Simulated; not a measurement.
# NiY2S4, r2SCAN: a self-consistent calculation at fixed positions

Program: an electronic-structure code (development build), plane waves with its own PAW datasets. The cell is disordered. It was generated, and needn't be a real material.

## Input

Lengths are in Å, energies in eV and positions fractional. Keys for the starting density, mixing and convergence are left out.

```yaml
crystal:
  lattice:
    - [5.889977, 0.030216, -0.127366]
    - [-1.009475, 4.084534, 0.838839]
    - [0.145173, 0.247051, 6.672403]
  atoms:
    - { symbol: Ni, position: [0.400011, 0.478125, 0.712813] }
    - { symbol: "Y", position: [0.203713, 0.370482, 0.159773] }
    - { symbol: "Y", position: [0.668807, 0.153967, 0.451943] }
    - { symbol: S, position: [0.998004, 0.100669, 0.797471] }
    - { symbol: S, position: [0.129929, 0.838485, 0.547309] }
    - { symbol: S, position: [0.813164, 0.530058, 0.829635] }
    - { symbol: S, position: [0.801197, 0.775798, 0.123917] }
kpoints:
  mp_grid: { grid: [3, 5, 3], shift: [0.5, 0.0, 0.5] }
magnetization:
  spin_polarized: false
scf:
  occupations: { method: gaussian, width: 0.1215 }
  lower_state_search: "off"
hamiltonian:
  pseudopotentials: { kind: paw }
  xc: r2scan
basis:
  ecutwfc: 500
```

## Result

- Free energy: -17188.6300 eV per cell, -2455.5186 eV per atom (its zero depends on the PAW datasets)
- Energy extrapolated to zero smearing: -17188.6113 eV per cell
- Valence electrons: 64
- k-points at the start of the run: 23
- Spin: not polarised

Electrons near each atom are the smooth valence density's integral over a sphere (radii in Å: Ni 1.38, Y 1.40, S 1.32). The spheres may overlap, only waves up to 11 Å⁻¹ are summed, and the values aren't ionic charges.

| Atom | Electrons |
|---|---|
| Ni 1 | 17.33 |
| Y 2 | 8.66 |
| Y 3 | 8.67 |
| S 4 | 5.41 |
| S 5 | 5.25 |
| S 6 | 5.33 |
| S 7 | 5.29 |

Long-wave Fourier components of the smooth valence density, as its integral over the cell times exp(-iG·r), in electrons:

| h k l | d, Å | Re | Im |
|---|---|---|---|
| 0 0 1 | 6.496 | -5.06 | 13.3 |
| 1 0 0 | 5.718 | -3.73 | -4.87 |
| 1 0 1 | 4.417 | 13.0 | -8.04 |
| 1 0 -1 | 4.177 | 2.05 | 7.93 |
| 0 1 0 | 4.057 | -14.0 | -7.25 |
| 0 1 1 | 3.868 | -5.32 | -9.74 |
| 1 -1 0 | 3.764 | 14.8 | 7.84 |
| 1 -1 -1 | 3.542 | 8.69 | -8.55 |
| 0 0 2 | 3.248 | -11.9 | -8.67 |
| 0 1 -1 | 3.130 | -3.14 | 13.3 |
| 1 -1 1 | 3.031 | 5.16 | 12.4 |
| 1 1 0 | 2.986 | 8.35 | 14.3 |
| 1 1 1 | 2.946 | -12.8 | 9.35 |
| 1 0 2 | 2.895 | -4.81 | 12.4 |

This state isn't known to be the ground state.
